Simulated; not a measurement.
# RhTm, r2SCAN: a self-consistent calculation at fixed positions

Program: an electronic-structure code (development build), plane waves with its own PAW datasets. The cell is a slab in vacuum. It was generated, and needn't be a real material.

## Input

Lengths are in Å, energies in eV and positions fractional. Keys for the starting density, mixing and convergence are left out.

```yaml
crystal:
  lattice:
    - [3.353112, 0.0, 0.0]
    - [0.191244, -3.328847, 0.0]
    - [0.0, 0.0, 18.53974043]
  atoms:
    - { symbol: Rh, position: [0.042647, 0.015378, 0.5415254] }
    - { symbol: Tm, position: [0.523126, 0.534614, 0.4584746] }
kpoints:
  mp_grid: { grid: [5, 5, 1], shift: [0.5, 0.5, 0.0] }
magnetization:
  spin_polarized: false
scf:
  occupations: { method: fermi_dirac }
hamiltonian:
  pseudopotentials: { kind: paw }
  xc: r2scan
efield:
  axis: 3
  dipole_correction: true
basis:
  ecutwfc: 500
```

## Result

- Free energy: -19336.2092 eV per cell, -9668.1046 eV per atom (its zero depends on the PAW datasets)
- Energy extrapolated to zero smearing: -19336.0373 eV per cell
- Valence electrons: 40
- k-points at the start of the run: 13
- Spin: not polarised

Electrons near each atom are the smooth valence density's integral over a sphere (radii in Å: Rh 1.40, Tm 1.40). The spheres may overlap, only waves up to 11 Å⁻¹ are summed, and the values aren't ionic charges.

| Atom | Electrons |
|---|---|
| Rh 1 | 16.09 |
| Tm 2 | 20.97 |

Long-wave Fourier components of the smooth valence density, as its integral over the cell times exp(-iG·r), in electrons:

| h k l | d, Å | Re | Im |
|---|---|---|---|
| 0 0 1 | 18.540 | -38.2 | -1.49 |
| 0 0 2 | 9.270 | 33.0 | 2.78 |
| 0 0 3 | 6.180 | -25.5 | -3.80 |
| 0 0 4 | 4.635 | 16.9 | 4.55 |
| 0 0 5 | 3.708 | -8.25 | -5.03 |
| 1 0 0 | 3.348 | -5.21 | -0.68 |
| 0 1 0 | 3.329 | -4.63 | 2.46 |
| 1 0 1 | 3.294 | 6.41 | 7.64 |
| 1 0 -1 | 3.294 | 3.64 | -6.35 |
| 0 1 1 | 3.276 | 5.66 | 4.65 |
| 0 1 -1 | 3.276 | 3.28 | -9.38 |
| 1 0 2 | 3.149 | -7.10 | -13.8 |
| 1 0 -2 | 3.149 | -1.88 | 12.6 |
| 0 1 2 | 3.133 | -6.25 | -11.1 |

This state isn't known to be the ground state.
